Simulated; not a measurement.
# PbHgO4, r2SCAN: a self-consistent calculation at fixed positions

Program: an electronic-structure code (development build), plane waves with its own PAW datasets. The cell is a known structure type with other elements put in, then strained and with its atoms displaced. It was generated, and needn't be a real material.

## Input

Lengths are in Å, energies in eV and positions fractional. Keys for the starting density, mixing and convergence are left out.

```yaml
crystal:
  lattice:
    - [-2.783516, 2.793581, 3.761092]
    - [2.784711, -2.763556, 3.739816]
    - [2.781626, 2.761665, -3.738934]
  atoms:
    - { symbol: Pb, position: [0.984607, 0.004849, 0.984767] }
    - { symbol: Hg, position: [0.25588, 0.739293, 0.502763] }
    - { symbol: O, position: [0.40089, 0.327377, 0.481356] }
    - { symbol: O, position: [0.650248, 0.133373, 0.045627] }
    - { symbol: O, position: [0.851623, 0.897421, 0.512898] }
    - { symbol: O, position: [0.12028, 0.627694, 0.975773] }
kpoints:
  mp_grid: { grid: [4, 4, 5], shift: [0.5, 0.5, 0.0] }
magnetization:
  spin_polarized: false
scf:
  occupations: { method: fermi_dirac }
  lower_state_search: "off"
hamiltonian:
  pseudopotentials: { kind: paw }
  xc: r2scan
basis:
  ecutwfc: 500
```

## Result

- Free energy: -28010.2691 eV per cell, -4668.3782 eV per atom (its zero depends on the PAW datasets)
- Energy extrapolated to zero smearing: -28010.0992 eV per cell
- Valence electrons: 58
- k-points at the start of the run: 40
- Spin: not polarised

Electrons near each atom are the smooth valence density's integral over a sphere (radii in Å: Pb 1.40, Hg 1.40, O 0.95). The spheres may overlap, only waves up to 11 Å⁻¹ are summed, and the values aren't ionic charges.

| Atom | Electrons |
|---|---|
| Pb 1 | 12.12 |
| Hg 2 | 18.34 |
| O 3 | 5.36 |
| O 4 | 5.42 |
| O 5 | 5.43 |
| O 6 | 5.38 |

Long-wave Fourier components of the smooth valence density, as its integral over the cell times exp(-iG·r), in electrons:

| h k l | d, Å | Re | Im |
|---|---|---|---|
| 1 0 0 | 4.481 | 8.87 | -12.9 |
| 0 1 0 | 4.471 | 10.5 | 13.7 |
| 1 0 -1 | 4.469 | 11.1 | 12.8 |
| 0 1 -1 | 4.447 | 11.6 | -14.4 |
| 1 -1 0 | 3.933 | -6.33 | 2.21 |
| 0 0 1 | 3.931 | -5.90 | 0.28 |
| 1 1 -1 | 3.750 | -4.62 | -0.99 |
| 1 -1 -1 | 2.783 | 2.90 | -0.35 |
| 1 -1 1 | 2.778 | 2.34 | 1.41 |
| 2 0 -1 | 2.722 | 17.5 | -15.7 |
| 1 1 0 | 2.721 | 18.4 | 17.0 |
| 0 2 -1 | 2.707 | 19.0 | -14.9 |
| 1 1 -2 | 2.705 | 17.5 | 15.7 |
| 2 -1 0 | 2.365 | 3.72 | 12.9 |

This state isn't known to be the ground state.
